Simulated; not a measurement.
# Sr2O4Cl2Sb2, PBE: a self-consistent calculation at fixed positions

Program: an electronic-structure code (development build), plane waves with its own PAW datasets. The cell is a known structure type with other elements put in, then strained and with its atoms displaced. It was generated, and needn't be a real material.

## Input

Lengths are in Å, energies in eV and positions fractional. Keys for the starting density, mixing and convergence are left out.

```yaml
crystal:
  lattice:
    - [5.785388, -0.022624, -0.029471]
    - [2.917436, -6.242843, -0.11852]
    - [0.027783, -0.089466, -5.495323]
  atoms:
    - { symbol: Sr, position: [0.877309, 0.259467, 0.750169] }
    - { symbol: Sr, position: [0.130718, 0.734956, 0.256185] }
    - { symbol: O, position: [0.279146, 0.002529, 0.002635] }
    - { symbol: O, position: [0.710902, 7.0e-06, 0.502179] }
    - { symbol: O, position: [0.725011, 0.994684, 0.009424] }
    - { symbol: O, position: [0.281584, 0.001826, 0.487077] }
    - { symbol: Cl, position: [0.237788, 0.508733, 0.75167] }
    - { symbol: Cl, position: [0.762669, 0.492563, 0.249126] }
    - { symbol: Sb, position: [0.571856, 0.864892, 0.753113] }
    - { symbol: Sb, position: [0.432367, 0.138973, 0.256134] }
kpoints:
  mp_grid: { grid: [4, 3, 4], shift: [0.0, 0.0, 0.5] }
magnetization:
  spin_polarized: false
scf:
  occupations: { method: fermi_dirac }
  lower_state_search: "off"
hamiltonian:
  pseudopotentials: { kind: paw }
  xc: pbe
basis:
  ecutwfc: 420
```

## Result

- Free energy: -24496.5935 eV per cell, -2449.6593 eV per atom (its zero depends on the PAW datasets)
- Energy extrapolated to zero smearing: -24496.5935 eV per cell
- Valence electrons: 88
- k-points at the start of the run: 24
- Spin: not polarised

Electrons near each atom are the smooth valence density's integral over a sphere (radii in Å: Sr 1.40, O 0.95, Cl 1.28, Sb 1.40). The spheres may overlap, only waves up to 11 Å⁻¹ are summed, and the values aren't ionic charges.

| Atom | Electrons |
|---|---|
| Sr 1 | 7.96 |
| Sr 2 | 7.96 |
| O 3 | 5.70 |
| O 4 | 5.78 |
| O 5 | 5.71 |
| O 6 | 5.75 |
| Cl 7 | 6.22 |
| Cl 8 | 6.22 |
| Sb 9 | 13.38 |
| Sb 10 | 13.51 |

Long-wave Fourier components of the smooth valence density, as its integral over the cell times exp(-iG·r), in electrons:

| h k l | d, Å | Re | Im |
|---|---|---|---|
| 0 1 0 | 6.229 | 26.1 | -0.14 |
| 0 0 1 | 5.493 | -0.38 | -0.82 |
| 1 1 0 | 5.262 | -17.4 | 0.43 |
| 1 0 0 | 5.232 | -15.1 | -0.03 |
| 0 1 1 | 4.189 | -4.76 | 0.06 |
| 0 1 -1 | 4.054 | 4.48 | 0.70 |
| 1 1 1 | 3.844 | 8.29 | -0.47 |
| 1 0 -1 | 3.797 | 8.83 | 0.02 |
| 1 0 1 | 3.779 | -7.72 | 0.90 |
| 1 1 -1 | 3.757 | -7.54 | -0.27 |
| 1 2 0 | 3.386 | -18.0 | 0.05 |
| 1 -1 0 | 3.361 | -17.3 | 0.32 |
| 0 2 0 | 3.114 | 13.4 | -0.27 |
| 1 2 1 | 2.925 | 28.9 | -1.10 |

This state isn't known to be the ground state.
